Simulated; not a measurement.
# In4Au2Ca2, a composed functional: a self-consistent calculation at fixed positions

Program: an electronic-structure code (development build), plane waves with its own PAW datasets. The cell is strained, with displaced atoms. It was generated, and needn't be a real material.

## Input

Lengths are in Å, energies in eV and positions fractional. Keys for the starting density, mixing and convergence are left out.

```yaml
crystal:
  lattice:
    - [4.51805, -0.008875, 0.023457]
    - [2.269476, -5.232875, 0.107128]
    - [-0.039048, 0.134861, -7.486489]
  atoms:
    - { symbol: In, position: [0.399038, 0.225845, 0.961966] }
    - { symbol: In, position: [0.630053, 0.747703, 0.476901] }
    - { symbol: In, position: [0.604688, 0.710072, 0.040764] }
    - { symbol: In, position: [0.308102, 0.285153, 0.577116] }
    - { symbol: Au, position: [0.754302, 0.47742, 0.768652] }
    - { symbol: Au, position: [0.212312, 0.58173, 0.179625] }
    - { symbol: Ca, position: [0.169046, 0.761903, 0.755317] }
    - { symbol: Ca, position: [0.949341, 0.129588, 0.246558] }
kpoints:
  mp_grid: { grid: [3, 2, 2], shift: [0, 0, 0] }
magnetization:
  spin_polarized: false
scf:
  occupations: { method: fermi_dirac }
hamiltonian:
  pseudopotentials: { kind: paw }
  xc: { exchange: pbesol, correlation: pbesol, exx: { coeff: 0.425 } }
basis:
  ecutwfc: 420
```

## Result

The hybrid ran on the mesh above. Its free energy and density were then corrected to a 4×4×3 mesh, by adding the change that a PBEsol run showed between the two meshes.

- Free energy: -52025.5956 eV per cell, -6503.1995 eV per atom (its zero depends on the PAW datasets)
- Valence electrons: 110
- k-points at the start of the run: 8
- Spin: not polarised

Electrons near each atom are the smooth valence density's integral over a sphere (radii in Å: In 1.40, Au 1.40, Ca 1.40). The spheres may overlap, only waves up to 11 Å⁻¹ are summed, and the values aren't ionic charges.

| Atom | Electrons |
|---|---|
| In 1 | 11.72 |
| In 2 | 11.52 |
| In 3 | 12.00 |
| In 4 | 11.56 |
| Au 5 | 18.30 |
| Au 6 | 18.17 |
| Ca 7 | 8.72 |
| Ca 8 | 8.41 |

Long-wave Fourier components of the smooth valence density, as its integral over the cell times exp(-iG·r), in electrons:

| h k l | d, Å | Re | Im |
|---|---|---|---|
| 0 0 1 | 7.482 | 10.8 | 5.16 |
| 0 1 0 | 5.226 | -27.5 | 7.89 |
| 0 1 -1 | 4.359 | -12.9 | 8.99 |
| 0 1 1 | 4.213 | 0.80 | -5.68 |
| 1 1 0 | 4.153 | -7.15 | -4.18 |
| 1 0 0 | 4.141 | -11.4 | -5.39 |
| 0 0 2 | 3.741 | -5.94 | -12.4 |
| 1 1 -1 | 3.668 | -7.47 | 8.71 |
| 1 0 1 | 3.631 | -13.7 | -9.15 |
| 1 0 -1 | 3.616 | 7.27 | 2.84 |
| 1 1 1 | 3.595 | 18.1 | -0.70 |
| 0 1 -2 | 3.096 | 9.12 | -8.84 |
| 0 1 2 | 2.991 | 14.9 | 7.05 |
| 1 1 -2 | 2.813 | -37.4 | -0.07 |

This state isn't known to be the ground state.
